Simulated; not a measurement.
# F6MgPd, r2SCAN with spin-orbit coupling: a self-consistent calculation at fixed positions

Program: an electronic-structure code (development build), plane waves with its own PAW datasets. The cell is strained, with displaced atoms. It was generated, and needn't be a real material.

## Input

Lengths are in Å, energies in eV and positions fractional. Keys for the starting density, mixing and convergence are left out.

```yaml
crystal:
  lattice:
    - [2.516855, 4.338313, -0.044267]
    - [-2.377886, 4.258079, -0.091335]
    - [-0.003856, -2.936103, 4.693041]
  atoms:
    - { symbol: F, position: [0.266027, 0.615607, 0.784911] }
    - { symbol: F, position: [0.880189, 0.242534, 0.762459] }
    - { symbol: F, position: [0.615067, 0.928285, 0.790492] }
    - { symbol: F, position: [0.763746, 0.377366, 0.220725] }
    - { symbol: F, position: [0.099627, 0.739156, 0.219106] }
    - { symbol: F, position: [0.383046, 0.083058, 0.224383] }
    - { symbol: Mg, position: [0.464608, 0.498785, 0.48164] }
    - { symbol: Pd, position: [0.981973, 0.990639, 0.991529], spin: 1, spin_axis: [-0.0007, -0.53038, 0.84776] }
kpoints:
  mp_grid: { grid: [5, 5, 4], shift: [0.5, 0.0, 0.0] }
magnetization:
  noncollinear: true
  spin_orbit: true
scf:
  occupations: { method: fermi_dirac }
hamiltonian:
  pseudopotentials: { kind: paw_fr }
  xc: r2scan
basis:
  ecutwfc: 500
```

## Result

- Free energy: -13763.5761 eV per cell, -1720.4470 eV per atom (its zero depends on the PAW datasets)
- Energy extrapolated to zero smearing: -13763.5761 eV per cell
- Valence electrons: 70
- k-points at the start of the run: 100
- Spin: spinor wavefunctions, with every site's spin moment under 0.01 μB

Electrons near each atom are the smooth valence density's integral over a sphere (radii in Å: F 0.96, Mg 1.40, Pd 1.40). The spheres may overlap, only waves up to 11 Å⁻¹ are summed, and the values aren't ionic charges.

| Atom | Electrons |
|---|---|
| F 1 | 6.77 |
| F 2 | 6.74 |
| F 3 | 6.83 |
| F 4 | 6.78 |
| F 5 | 6.79 |
| F 6 | 6.75 |
| Mg 7 | 9.34 |
| Pd 8 | 18.75 |

Long-wave Fourier components of the smooth valence density, as the integral over the cell of the density times exp(-iG·r), in electrons:

| h k l | d, Å | Re | Im |
|---|---|---|---|
| 0 0 1 | 4.646 | 13.2 | -0.27 |
| 1 1 -1 | 4.141 | 8.21 | -0.47 |
| 1 0 0 | 4.122 | 6.07 | 0.30 |
| 0 1 0 | 3.979 | 7.31 | 0.10 |
| 1 0 -1 | 3.665 | 23.3 | 2.80 |
| 0 1 -1 | 3.644 | 22.2 | -0.34 |
| 1 1 0 | 3.606 | 23.8 | 4.58 |
| 1 1 -2 | 2.748 | 15.4 | 1.41 |
| 1 0 1 | 2.712 | 12.9 | 2.56 |
| 0 1 1 | 2.638 | 15.5 | 3.31 |
| 2 1 -1 | 2.507 | 3.06 | 4.96 |
| 1 -1 0 | 2.446 | -0.18 | 2.48 |
| 1 2 -1 | 2.436 | 2.12 | 1.77 |
| 0 1 -2 | 2.356 | 3.47 | 1.25 |

This state isn't known to be the ground state.
